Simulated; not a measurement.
# K2Al2Si2O8, PBE: a self-consistent calculation at fixed positions

Program: an electronic-structure code (development build), plane waves with its own PAW datasets. The cell is strained, with displaced atoms. It was generated, and needn't be a real material.

## Input

Lengths are in Å, energies in eV and positions fractional. Keys for the starting density, mixing and convergence are left out.

```yaml
crystal:
  lattice:
    - [5.189465, 0.194789, 0.011757]
    - [-2.42604, 4.499481, -0.046267]
    - [0.019826, -0.078644, 8.976629]
  atoms:
    - { symbol: K, position: [0.006054, 0.989008, 0.246538] }
    - { symbol: K, position: [0.017875, 0.989255, 0.756909] }
    - { symbol: Al, position: [0.32921, 0.687377, 0.049264] }
    - { symbol: Al, position: [0.677224, 0.333457, 0.572368] }
    - { symbol: Si, position: [0.32466, 0.610356, 0.438411] }
    - { symbol: Si, position: [0.640106, 0.323319, 0.936015] }
    - { symbol: O, position: [0.330439, 0.650248, 0.249083] }
    - { symbol: O, position: [0.657727, 0.313677, 0.744389] }
    - { symbol: O, position: [0.596327, 0.974555, 0.996455] }
    - { symbol: O, position: [0.603331, 0.617324, 0.501658] }
    - { symbol: O, position: [0.976685, 0.548448, 0.995876] }
    - { symbol: O, position: [0.398057, 0.033656, 0.51204] }
    - { symbol: O, position: [0.424007, 0.417736, 0.00802] }
    - { symbol: O, position: [0.019988, 0.407354, 0.498821] }
kpoints:
  mp_grid: { grid: [4, 4, 2], shift: [0.5, 0.5, 0.5] }
magnetization:
  spin_polarized: false
scf:
  occupations: { method: fermi_dirac }
  lower_state_search: "off"
hamiltonian:
  pseudopotentials: { kind: paw }
  xc: pbe
basis:
  ecutwfc: 420
```

## Result

- Free energy: -9976.5555 eV per cell, -712.6111 eV per atom (its zero depends on the PAW datasets)
- Energy extrapolated to zero smearing: -9976.5555 eV per cell
- Valence electrons: 80
- k-points at the start of the run: 16
- Spin: not polarised

Electrons near each atom are the smooth valence density's integral over a sphere (radii in Å: K 1.40, Al 1.40, Si 1.40, O 0.95). The spheres may overlap, only waves up to 11 Å⁻¹ are summed, and the values aren't ionic charges.

| Atom | Electrons |
|---|---|
| K 1 | 7.81 |
| K 2 | 7.81 |
| Al 3 | 5.30 |
| Al 4 | 5.51 |
| Si 5 | 6.52 |
| Si 6 | 6.43 |
| O 7 | 5.82 |
| O 8 | 5.94 |
| O 9 | 5.87 |
| O 10 | 5.94 |
| O 11 | 5.87 |
| O 12 | 5.74 |
| O 13 | 5.99 |
| O 14 | 5.93 |

Long-wave Fourier components of the smooth valence density, as the integral over the cell of the density times exp(-iG·r), in electrons:

| h k l | d, Å | Re | Im |
|---|---|---|---|
| 0 0 1 | 8.976 | 0.36 | 0.76 |
| 1 0 0 | 4.660 | -3.06 | -0.72 |
| 0 1 0 | 4.587 | -3.31 | -0.82 |
| 0 0 2 | 4.488 | 13.1 | 0.00 |
| 1 -1 0 | 4.373 | -0.65 | -0.36 |
| 1 0 -1 | 4.143 | 10.1 | 3.47 |
| 1 0 1 | 4.129 | -10.8 | 2.04 |
| 0 1 -1 | 4.114 | -11.1 | -1.91 |
| 0 1 1 | 4.055 | 10.3 | 1.62 |
| 1 -1 1 | 3.952 | 10.7 | -1.51 |
| 1 -1 -1 | 3.911 | -12.4 | 1.66 |
| 1 0 -2 | 3.239 | -13.0 | 0.19 |
| 0 1 -2 | 3.237 | -13.6 | -0.36 |
| 1 0 2 | 3.226 | -13.6 | 2.71 |

This state isn't known to be the ground state.
